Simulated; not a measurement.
# O2S2La2Fe2, r2SCAN: a self-consistent calculation at fixed positions

Program: an electronic-structure code (development build), plane waves with its own PAW datasets. The cell is a known structure type with other elements put in, then strained and with its atoms displaced. It was generated, and needn't be a real material.

## Input

Lengths are in Å, energies in eV and positions fractional. Keys for the starting density, mixing and convergence are left out.

```yaml
crystal:
  lattice:
    - [3.966358, -0.136995, -0.08754]
    - [-0.136995, 4.062393, 0.030046]
    - [-0.186578, 0.064038, 8.50532]
  atoms:
    - { symbol: O, position: [0.254038, 0.757314, 0.995908] }
    - { symbol: O, position: [0.75217, 0.248934, 0.99182] }
    - { symbol: S, position: [0.255576, 0.255934, 0.656369] }
    - { symbol: S, position: [0.73644, 0.732586, 0.336463] }
    - { symbol: La, position: [0.242318, 0.247117, 0.152814] }
    - { symbol: La, position: [0.733951, 0.760301, 0.856322] }
    - { symbol: Fe, position: [0.257439, 0.76869, 0.502388] }
    - { symbol: Fe, position: [0.758718, 0.24599, 0.496732] }
kpoints:
  mp_grid: { grid: [5, 5, 2], shift: [0.0, 0.0, 0.5] }
magnetization:
  spin_polarized: false
scf:
  occupations: { method: fermi_dirac }
  lower_state_search: "off"
hamiltonian:
  pseudopotentials: { kind: paw }
  xc: r2scan
basis:
  ecutwfc: 500
```

## Result

- Free energy: -24459.2415 eV per cell, -3057.4052 eV per atom (its zero depends on the PAW datasets)
- Energy extrapolated to zero smearing: -24459.1385 eV per cell
- Valence electrons: 78
- k-points at the start of the run: 25
- Spin: not polarised

Electrons near each atom are the smooth valence density's integral over a sphere (radii in Å: O 0.95, S 1.32, La 1.40, Fe 1.40). The spheres may overlap, only waves up to 11 Å⁻¹ are summed, and the values aren't ionic charges.

| Atom | Electrons |
|---|---|
| O 1 | 5.76 |
| O 2 | 5.76 |
| S 3 | 5.44 |
| S 4 | 5.43 |
| La 5 | 8.22 |
| La 6 | 8.33 |
| Fe 7 | 15.62 |
| Fe 8 | 15.64 |

Long-wave Fourier components of the smooth valence density, as its integral over the cell times exp(-iG·r), in electrons:

| h k l | d, Å | Re | Im |
|---|---|---|---|
| 0 0 1 | 8.499 | -13.3 | -0.07 |
| 0 0 2 | 4.249 | 30.4 | 1.07 |
| 0 1 0 | 4.055 | 2.10 | -0.10 |
| 1 0 0 | 3.957 | -0.74 | -0.02 |
| 0 1 1 | 3.678 | -4.14 | 0.92 |
| 1 0 -1 | 3.648 | 2.31 | 0.89 |
| 0 1 -1 | 3.642 | 2.07 | 0.04 |
| 1 0 1 | 3.529 | -2.44 | -0.12 |
| 1 0 -2 | 2.960 | 13.3 | 0.82 |
| 0 1 2 | 2.952 | -9.01 | 0.17 |
| 1 -1 0 | 2.933 | -18.9 | 0.81 |
| 0 1 -2 | 2.915 | 12.6 | 0.14 |
| 1 0 2 | 2.835 | -11.9 | -0.40 |
| 0 0 3 | 2.833 | -15.5 | 1.75 |

This state isn't known to be the ground state.
